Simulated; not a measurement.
# O4Os, PBE: a self-consistent calculation at fixed positions

Program: an electronic-structure code (development build), plane waves with its own PAW datasets. The cell matches entry 2311032 of the Crystallography Open Database, at 0.974 times its volume per atom.

## Input

Lengths are in Å, energies in eV and positions fractional. Keys for the starting density, mixing and convergence are left out.

```yaml
crystal:
  lattice:
    - [0.0, 4.480444, 0.0]
    - [4.292107, -2.240222, 0.0]
    - [2.203219, 0.0, -4.161153]
  atoms:
    - { symbol: O, position: [0.34, 0.26, 0.07] }
    - { symbol: O, position: [0.08, 0.74, 0.93] }
    - { symbol: O, position: [0.9, 0.22, 0.69] }
    - { symbol: O, position: [0.68, 0.78, 0.31] }
    - { symbol: Os, position: [0.0, 0.0, 0.0] }
kpoints:
  mp_grid: { grid: [5, 5, 4], shift: [0.0, 0.5, 0.0] }
magnetization:
  spin_polarized: false
scf:
  occupations: { method: fermi_dirac, width: 0.0331 }
  lower_state_search: "off"
hamiltonian:
  pseudopotentials: { kind: paw }
  xc: pbe
basis:
  ecutwfc: 420
```

## Result

- Free energy: -13648.1478 eV per cell, -2729.6296 eV per atom (its zero depends on the PAW datasets)
- Energy extrapolated to zero smearing: -13648.1478 eV per cell
- Valence electrons: 40
- k-points at the start of the run: 33
- Spin: not polarised

Electrons near each atom are the smooth valence density's integral over a sphere (radii in Å: O 0.95, Os 1.40). The spheres may overlap, only waves up to 11 Å⁻¹ are summed, and the values aren't ionic charges.

| Atom | Electrons |
|---|---|
| O 1 | 5.91 |
| O 2 | 5.91 |
| O 3 | 5.88 |
| O 4 | 5.88 |
| Os 5 | 18.50 |

Long-wave Fourier components of the smooth valence density, as its integral over the cell times exp(-iG·r), in electrons:

| h k l | d, Å | Re | Im |
|---|---|---|---|
| 0 0 1 | 4.161 | 16.7 | 0.00 |
| 1 0 0 | 3.858 | 14.3 | 0.85 |
| 1 -1 0 | 3.858 | 14.3 | 0.85 |
| 0 1 1 | 3.836 | 14.2 | 0.00 |
| 0 1 0 | 3.793 | 11.8 | 0.00 |
| 1 0 1 | 3.239 | 10.8 | 0.00 |
| 1 -1 -1 | 3.239 | 10.8 | 0.00 |
| 1 0 -1 | 2.543 | 7.45 | -13.8 |
| 1 -1 1 | 2.543 | 7.45 | -13.8 |
| 1 1 1 | 2.390 | 6.83 | 14.1 |
| 1 -2 -1 | 2.390 | 6.83 | 14.1 |
| 0 1 2 | 2.345 | -5.00 | 0.00 |
| 0 1 -1 | 2.315 | 2.13 | 0.00 |
| 2 -1 0 | 2.240 | -5.80 | 0.00 |

This state isn't known to be the ground state.
